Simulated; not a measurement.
# Rb4Ge2In6, PBE: a self-consistent calculation at fixed positions

Program: an electronic-structure code (development build), plane waves with its own PAW datasets. The cell is a known structure type with other elements put in, then strained and with its atoms displaced. It was generated, and needn't be a real material.

## Input

Lengths are in Å, energies in eV and positions fractional. Keys for the starting density, mixing and convergence are left out.

```yaml
crystal:
  lattice:
    - [-0.214713, 7.304109, -0.14323]
    - [6.795443, -3.861071, 0.023587]
    - [1.121746, 3.77894, -8.264166]
  atoms:
    - { symbol: Rb, position: [0.911143, 0.550657, 0.794732] }
    - { symbol: Rb, position: [0.132405, 0.432106, 0.212816] }
    - { symbol: Rb, position: [0.300624, 0.221889, 0.627228] }
    - { symbol: Rb, position: [0.691527, 0.808173, 0.379281] }
    - { symbol: Ge, position: [0.418901, 0.032599, 0.167743] }
    - { symbol: Ge, position: [0.588116, 0.946875, 0.840131] }
    - { symbol: In, position: [0.76849, 0.035712, 0.983387] }
    - { symbol: In, position: [0.282461, 0.983369, 0.0048] }
    - { symbol: In, position: [0.586929, 0.350627, 0.216046] }
    - { symbol: In, position: [0.414895, 0.613202, 0.780271] }
    - { symbol: In, position: [0.233184, 0.827661, 0.413642] }
    - { symbol: In, position: [0.810237, 0.159256, 0.570072] }
kpoints:
  mp_grid: { grid: [3, 3, 3], shift: [0.5, 0.0, 0.5] }
magnetization:
  spin_polarized: false
scf:
  occupations: { method: fermi_dirac }
  lower_state_search: "off"
hamiltonian:
  pseudopotentials: { kind: paw }
  xc: pbe
basis:
  ecutwfc: 420
```

## Result

- Free energy: -55234.4741 eV per cell, -4602.8728 eV per atom (its zero depends on the PAW datasets)
- Energy extrapolated to zero smearing: -55234.3725 eV per cell
- Valence electrons: 142
- k-points at the start of the run: 14
- Spin: not polarised

Electrons near each atom are the smooth valence density's integral over a sphere (radii in Å: Rb 1.40, Ge 1.40, In 1.40). The spheres may overlap, only waves up to 11 Å⁻¹ are summed, and the values aren't ionic charges.

| Atom | Electrons |
|---|---|
| Rb 1 | 7.48 |
| Rb 2 | 7.49 |
| Rb 3 | 7.51 |
| Rb 4 | 7.51 |
| Ge 5 | 14.17 |
| Ge 6 | 13.97 |
| In 7 | 11.97 |
| In 8 | 12.09 |
| In 9 | 11.65 |
| In 10 | 11.57 |
| In 11 | 11.59 |
| In 12 | 11.53 |

Long-wave Fourier components of the smooth valence density, as its integral over the cell times exp(-iG·r), in electrons:

| h k l | d, Å | Re | Im |
|---|---|---|---|
| 0 0 1 | 8.179 | 14.0 | -0.34 |
| 0 1 0 | 6.596 | 33.4 | -2.16 |
| 1 -1 0 | 6.184 | -28.5 | 6.97 |
| 1 0 1 | 6.025 | -25.0 | 3.66 |
| 1 -1 1 | 6.007 | -36.4 | 2.03 |
| 1 0 0 | 5.607 | -29.9 | -1.57 |
| 0 1 1 | 5.581 | 7.64 | -3.62 |
| 0 1 -1 | 4.781 | 21.9 | 1.88 |
| 1 0 2 | 4.336 | 10.8 | 2.37 |
| 1 -1 -1 | 4.284 | 18.1 | -6.45 |
| 1 -1 2 | 4.111 | -17.7 | -0.89 |
| 0 0 2 | 4.089 | -8.41 | 3.03 |
| 1 0 -1 | 3.893 | -3.54 | -1.91 |
| 1 -2 0 | 3.879 | -14.5 | 4.71 |

This state isn't known to be the ground state.
